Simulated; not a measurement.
# NiF2C2S2, PBE +U: a self-consistent calculation at fixed positions

Program: an electronic-structure code (development build), plane waves with its own PAW datasets. The cell is a known structure type with other elements put in, then strained and with its atoms displaced. It was generated, and needn't be a real material.

## Input

Lengths are in Å, energies in eV and positions fractional. Keys for the starting density, mixing and convergence are left out.

```yaml
crystal:
  lattice:
    - [-0.015914, 3.581397, 0.019326]
    - [5.261516, -1.813801, -0.01388]
    - [1.858768, -0.039539, -5.856829]
  atoms:
    - { symbol: Ni, position: [0.013203, 0.993128, 0.992665] }
    - { symbol: F, position: [0.838444, 0.730172, 0.821278] }
    - { symbol: F, position: [0.139093, 0.265468, 0.163041] }
    - { symbol: C, position: [0.772174, 0.533734, 0.775497] }
    - { symbol: C, position: [0.237276, 0.493627, 0.211437] }
    - { symbol: S, position: [0.61911, 0.248599, 0.754544] }
    - { symbol: S, position: [0.382915, 0.7524, 0.260514] }
kpoints:
  mp_grid: { grid: [5, 4, 3], shift: [0.5, 0.5, 0.5] }
magnetization:
  spin_polarized: true
scf:
  occupations: { method: fermi_dirac }
hamiltonian:
  pseudopotentials: { kind: paw }
  xc: pbe
  hubbard:
    projectors: all-electron-ortho-atomic
    sites: [{ species: Ni, l: d, u_eff: 4.52 }]
basis:
  ecutwfc: 420
```

## Result

- Free energy: -9748.6789 eV per cell, -1392.6684 eV per atom (its zero depends on the PAW datasets)
- Energy extrapolated to zero smearing: -9748.6225 eV per cell
- Valence electrons: 52
- k-points at the start of the run: 30
- Spin: collinear
- Total spin moment of the cell: about 0.6 μB

Electrons near each atom are the smooth valence density's integral over a sphere (radii in Å: Ni 1.38, F 0.96, C 1.06, S 1.32). The spheres may overlap, only waves up to 11 Å⁻¹ are summed, and the values aren't ionic charges. The spin moments are the program's own, from other spheres that don't overlap.

| Atom | Electrons | Spin moment, μB |
|---|---|---|
| Ni 1 | 17.70 | 0.85 |
| F 2 | 7.10 | -0.02 |
| F 3 | 6.87 | 0.01 |
| C 4 | 5.54 | -0.06 |
| C 5 | 4.77 | 0.00 |
| S 6 | 5.89 | 0.00 |
| S 7 | 6.00 | 0.00 |

Eigenvalues of the Hubbard occupation matrices (spin up; spin down):

- Ni 1 3d: 0.93 0.98 0.98 0.98 0.99; 0.15 0.89 0.97 0.98 0.98

Long-wave Fourier components of the smooth valence density, as its integral over the cell times exp(-iG·r), in electrons:

| h k l | d, Å | Re | Im |
|---|---|---|---|
| 0 0 1 | 5.855 | 23.8 | 1.08 |
| 0 1 0 | 5.006 | 8.37 | 1.14 |
| 0 1 1 | 4.546 | 10.9 | 0.33 |
| 1 -1 0 | 3.377 | 18.3 | -1.30 |
| 1 0 0 | 3.366 | 16.9 | -0.75 |
| 0 1 -1 | 3.338 | 16.9 | -0.60 |
| 1 -1 -1 | 3.079 | 2.68 | -2.57 |
| 1 0 1 | 3.042 | 1.29 | -0.96 |
| 0 1 2 | 2.946 | 9.24 | 0.98 |
| 0 0 2 | 2.928 | -1.12 | 0.75 |
| 1 0 -1 | 2.809 | 30.3 | -1.68 |
| 1 -1 1 | 2.793 | 29.9 | 0.20 |
| 0 2 1 | 2.605 | 11.4 | 1.29 |
| 0 2 0 | 2.503 | 3.04 | 0.18 |

This state isn't known to be the ground state.
